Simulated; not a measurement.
# SnLiPd2, PBE: a self-consistent calculation at fixed positions

Program: an electronic-structure code (development build), plane waves with its own PAW datasets. The cell is strained, with displaced atoms. It was generated, and needn't be a real material.

## Input

Lengths are in Å, energies in eV and positions fractional. Keys for the starting density, mixing and convergence are left out.

```yaml
crystal:
  lattice:
    - [0.026553, 3.105692, 3.130086]
    - [3.134629, 0.022646, 3.133994]
    - [3.14034, 3.115311, 0.016935]
  atoms:
    - { symbol: Sn, position: [0.979696, 0.028993, 0.994906] }
    - { symbol: Li, position: [0.516906, 0.549907, 0.482147] }
    - { symbol: Pd, position: [0.241378, 0.196165, 0.26627] }
    - { symbol: Pd, position: [0.710812, 0.727785, 0.856802] }
kpoints:
  mp_grid: { grid: [5, 5, 5], shift: [0.0, 0.5, 0.0] }
magnetization:
  spin_polarized: false
scf:
  occupations: { method: fermi_dirac }
  lower_state_search: "off"
hamiltonian:
  pseudopotentials: { kind: paw }
  xc: pbe
basis:
  ecutwfc: 420
```

## Result

- Free energy: -20176.3073 eV per cell, -5044.0768 eV per atom (its zero depends on the PAW datasets)
- Energy extrapolated to zero smearing: -20176.2835 eV per cell
- Valence electrons: 53
- k-points at the start of the run: 63
- Spin: not polarised

Electrons near each atom are the smooth valence density's integral over a sphere (radii in Å: Sn 1.40, Li 1.40, Pd 1.40). The spheres may overlap, only waves up to 11 Å⁻¹ are summed, and the values aren't ionic charges.

| Atom | Electrons |
|---|---|
| Sn 1 | 12.56 |
| Li 2 | 3.35 |
| Pd 3 | 17.47 |
| Pd 4 | 17.49 |

Long-wave Fourier components of the smooth valence density, as its integral over the cell times exp(-iG·r), in electrons:

| h k l | d, Å | Re | Im |
|---|---|---|---|
| 1 1 1 | 3.623 | -0.17 | 0.41 |
| 0 0 1 | 3.597 | 14.2 | -2.77 |
| 0 1 0 | 3.588 | 9.74 | -0.40 |
| 1 0 0 | 3.582 | 4.67 | 1.03 |
| 0 1 1 | 3.124 | -11.8 | 1.63 |
| 1 1 0 | 3.123 | -12.1 | -10.4 |
| 1 0 1 | 3.099 | -12.6 | 6.90 |
| 1 2 1 | 2.216 | 22.4 | 1.66 |
| 1 1 2 | 2.212 | 20.7 | -5.59 |
| 2 1 1 | 2.204 | 23.7 | 2.52 |
| 1 0 -1 | 2.201 | 20.9 | 8.25 |
| 0 1 -1 | 2.195 | 20.5 | 7.79 |
| 1 -1 0 | 2.189 | 23.5 | 0.64 |
| 1 2 2 | 1.892 | 11.8 | -1.35 |

This state isn't known to be the ground state.
